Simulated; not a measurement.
# Pb2Hg3Cl8S2, a composed functional: a self-consistent calculation at fixed positions

Program: an electronic-structure code (development build), plane waves with its own PAW datasets. The cell is a known structure type with other elements put in, at an estimated volume. It was generated, and needn't be a real material.

## Input

Lengths are in Å, energies in eV and positions fractional. Keys for the starting density, mixing and convergence are left out.

```yaml
crystal:
  lattice:
    - [0.0, 7.436854, 0.0]
    - [6.515741, -3.718427, 0.0]
    - [4.182386, 0.0, -8.337491]
  atoms:
    - { symbol: Pb, position: [0.12713, 0.25426, 0.57378] }
    - { symbol: Pb, position: [0.87287, 0.74574, 0.42622] }
    - { symbol: Hg, position: [0.5, 0.5, 0.0] }
    - { symbol: Hg, position: [0.0, 0.5, 0.0] }
    - { symbol: Hg, position: [0.5, 0.0, 0.0] }
    - { symbol: Cl, position: [0.7562, 0.0, 0.5] }
    - { symbol: Cl, position: [0.2438, 0.0, 0.5] }
    - { symbol: Cl, position: [0.45995, 0.3861, 0.71297] }
    - { symbol: Cl, position: [0.07385, 0.6139, 0.28703] }
    - { symbol: Cl, position: [0.54005, 0.6139, 0.28703] }
    - { symbol: Cl, position: [0.92615, 0.3861, 0.71297] }
    - { symbol: Cl, position: [0.95081, 0.90162, 0.8506] }
    - { symbol: Cl, position: [0.04919, 0.09838, 0.1494] }
    - { symbol: S, position: [0.62487, 0.24974, 0.1249] }
    - { symbol: S, position: [0.37513, 0.75026, 0.8751] }
kpoints:
  mp_grid: { grid: [3, 3, 2], shift: [0.0, 0.5, 0.5] }
magnetization:
  spin_polarized: false
scf:
  occupations: { method: fermi_dirac }
  lower_state_search: "off"
hamiltonian:
  pseudopotentials: { kind: paw }
  xc:
    exchange: { pbe: { weight: 1.0, kappa: 0.954, mu: 0.2338 } }
    correlation: pbesol
basis:
  ecutwfc: 420
```

## Result

- Free energy: -75997.1969 eV per cell, -5066.4798 eV per atom (its zero depends on the PAW datasets)
- Energy extrapolated to zero smearing: -75997.0702 eV per cell
- Valence electrons: 156
- k-points at the start of the run: 6
- Spin: not polarised

Electrons near each atom are the smooth valence density's integral over a sphere (radii in Å: Pb 1.40, Hg 1.40, Cl 1.28, S 1.32). The spheres may overlap, only waves up to 11 Å⁻¹ are summed, and the values aren't ionic charges.

| Atom | Electrons |
|---|---|
| Pb 1 | 11.84 |
| Pb 2 | 11.84 |
| Hg 3 | 18.57 |
| Hg 4 | 18.57 |
| Hg 5 | 18.57 |
| Cl 6 | 6.15 |
| Cl 7 | 6.15 |
| Cl 8 | 6.16 |
| Cl 9 | 6.16 |
| Cl 10 | 6.16 |
| Cl 11 | 6.16 |
| Cl 12 | 6.20 |
| Cl 13 | 6.20 |
| S 14 | 5.37 |
| S 15 | 5.37 |

Long-wave Fourier components of the smooth valence density, as its integral over the cell times exp(-iG·r), in electrons:

| h k l | d, Å | Re | Im |
|---|---|---|---|
| 0 0 1 | 8.338 | 29.6 | 0.00 |
| 0 1 1 | 6.275 | -5.96 | 0.00 |
| 1 0 0 | 6.268 | 2.69 | 0.00 |
| 1 -1 0 | 6.268 | 2.69 | 0.00 |
| 0 1 0 | 5.824 | -14.2 | 0.00 |
| 1 0 1 | 5.716 | -22.8 | 0.00 |
| 1 -1 -1 | 5.716 | -22.8 | 0.00 |
| 1 0 -1 | 4.514 | -32.9 | 0.00 |
| 1 -1 1 | 4.514 | -32.9 | 0.00 |
| 0 1 2 | 4.468 | -30.4 | 0.00 |
| 0 0 2 | 4.169 | 46.7 | 0.00 |
| 0 1 -1 | 4.005 | -26.9 | 0.00 |
| 1 0 2 | 3.937 | -16.2 | 0.00 |
| 1 -1 -2 | 3.937 | -16.2 | 0.00 |

This state isn't known to be the ground state.
